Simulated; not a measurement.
# S, PBE: a self-consistent calculation at fixed positions

Program: an electronic-structure code (development build), plane waves with its own PAW datasets. The system is an isolated atom, molecule or cluster in a periodic box.

## Input

Lengths are in Å, energies in eV and positions fractional. Keys for the starting density, mixing and convergence are left out.

```yaml
crystal:
  lattice:
    - [8.874288, 0.0, 0.0]
    - [0.0, 7.286272, 0.0]
    - [0.0, 0.0, 6.314064]
  atoms:
    - { symbol: S, position: [0.949156, 0.70347, 0.723097] }
kpoints:
  mp_grid: { grid: [1, 1, 1], shift: [0.0, 0.0, 0.0] }
magnetization:
  spin_polarized: false
scf:
  occupations: { method: fermi_dirac }
  lower_state_search: "off"
hamiltonian:
  pseudopotentials: { kind: paw }
  xc: pbe
basis:
  ecutwfc: 420
```

## Result

- Free energy: -898.3245 eV per cell, -898.3245 eV per atom (its zero depends on the PAW datasets)
- Energy extrapolated to zero smearing: -898.1336 eV per cell
- Valence electrons: 6
- k-points at the start of the run: 1
- Spin: not polarised

Electrons near each atom are the smooth valence density's integral over a sphere (radii in Å: S 1.32). The spheres may overlap, only waves up to 11 Å⁻¹ are summed, and the values aren't ionic charges.

| Atom | Electrons |
|---|---|
| S 1 | 4.70 |

Long-wave Fourier components of the smooth valence density, as its integral over the cell times exp(-iG·r), in electrons:

| h k l | d, Å | Re | Im |
|---|---|---|---|
| 1 0 0 | 8.874 | 5.12 | 1.69 |
| 0 1 0 | 7.286 | -1.48 | 4.92 |
| 0 0 1 | 6.314 | -0.82 | 4.82 |
| 1 1 0 | 5.631 | -2.66 | 3.79 |
| 1 -1 0 | 5.631 | 0.12 | -4.63 |
| 1 0 1 | 5.145 | -2.07 | 3.90 |
| 1 0 -1 | 5.145 | 0.66 | -4.36 |
| 0 1 1 | 4.772 | -3.76 | -1.87 |
| 0 1 -1 | 4.772 | 4.17 | 0.52 |
| 2 0 0 | 4.437 | 3.18 | 2.36 |
| 1 1 1 | 4.203 | -2.70 | -2.67 |
| 1 1 -1 | 4.203 | 3.43 | 1.63 |
| 1 -1 1 | 4.203 | 3.73 | 0.74 |
| 1 -1 -1 | 4.203 | -3.76 | 0.54 |

This state isn't known to be the ground state.
